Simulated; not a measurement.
# In2Co3S2, r2SCAN: a self-consistent calculation at fixed positions

Program: an electronic-structure code (development build), plane waves with its own PAW datasets. The cell is strained, with displaced atoms. It was generated, and needn't be a real material.

## Input

Lengths are in Å, energies in eV and positions fractional. Keys for the starting density, mixing and convergence are left out.

```yaml
crystal:
  lattice:
    - [-0.108027, -2.958948, 4.41309]
    - [2.685243, -1.640188, -4.5237]
    - [2.852317, 1.660107, 4.401579]
  atoms:
    - { symbol: In, position: [0.999699, 0.001192, 0.996361] }
    - { symbol: Co, position: [0.001655, 0.500346, 0.500234] }
    - { symbol: Co, position: [0.489687, 0.991589, 0.495817] }
    - { symbol: Co, position: [0.999796, 0.989709, 0.501694] }
    - { symbol: S, position: [0.728651, 0.274781, 0.836735] }
    - { symbol: S, position: [0.292541, 0.72078, 0.147441] }
    - { symbol: In, position: [0.492898, 0.491218, 0.501324] }
kpoints:
  mp_grid: { grid: [4, 4, 4], shift: [0.5, 0.5, 0.0] }
magnetization:
  spin_polarized: true
scf:
  occupations: { method: fermi_dirac }
hamiltonian:
  pseudopotentials: { kind: paw }
  xc: r2scan
basis:
  ecutwfc: 500
```

## Result

- Free energy: -28432.0625 eV per cell, -4061.7232 eV per atom (its zero depends on the PAW datasets)
- Energy extrapolated to zero smearing: -28432.0088 eV per cell
- Valence electrons: 89
- k-points at the start of the run: 32
- Spin: collinear
- Total spin moment of the cell: about 3.3 μB

Electrons near each atom are the smooth valence density's integral over a sphere (radii in Å: In 1.40, Co 1.39, S 1.32). The spheres may overlap, only waves up to 11 Å⁻¹ are summed, and the values aren't ionic charges. The spin moments are the program's own, from other spheres that don't overlap.

| Atom | Electrons | Spin moment, μB |
|---|---|---|
| In 1 | 11.41 | -0.04 |
| Co 2 | 16.95 | 1.25 |
| Co 3 | 17.09 | 1.22 |
| Co 4 | 16.96 | 1.23 |
| S 5 | 5.55 | -0.03 |
| S 6 | 5.57 | -0.03 |
| In 7 | 11.57 | -0.05 |

Long-wave Fourier components of the smooth valence density, as its integral over the cell times exp(-iG·r), in electrons:

| h k l | d, Å | Re | Im |
|---|---|---|---|
| 0 0 1 | 4.554 | -39.6 | 0.34 |
| 1 -1 1 | 4.444 | 12.8 | 2.06 |
| 0 1 0 | 4.439 | 13.2 | 1.12 |
| 1 0 0 | 4.304 | 13.0 | -1.38 |
| 1 -1 0 | 3.912 | -2.65 | -0.42 |
| 0 1 -1 | 3.857 | -2.46 | -0.91 |
| 1 0 1 | 3.753 | -2.61 | 2.23 |
| 0 1 1 | 2.766 | 5.20 | -1.00 |
| 1 -2 1 | 2.755 | 6.36 | 1.16 |
| 1 -1 2 | 2.749 | 4.88 | -1.42 |
| 1 0 -1 | 2.738 | 4.89 | 0.28 |
| 2 -1 1 | 2.653 | 5.75 | -0.60 |
| 1 1 0 | 2.634 | 5.60 | -0.07 |
| 1 -1 -1 | 2.380 | 8.28 | 0.60 |

This state isn't known to be the ground state.
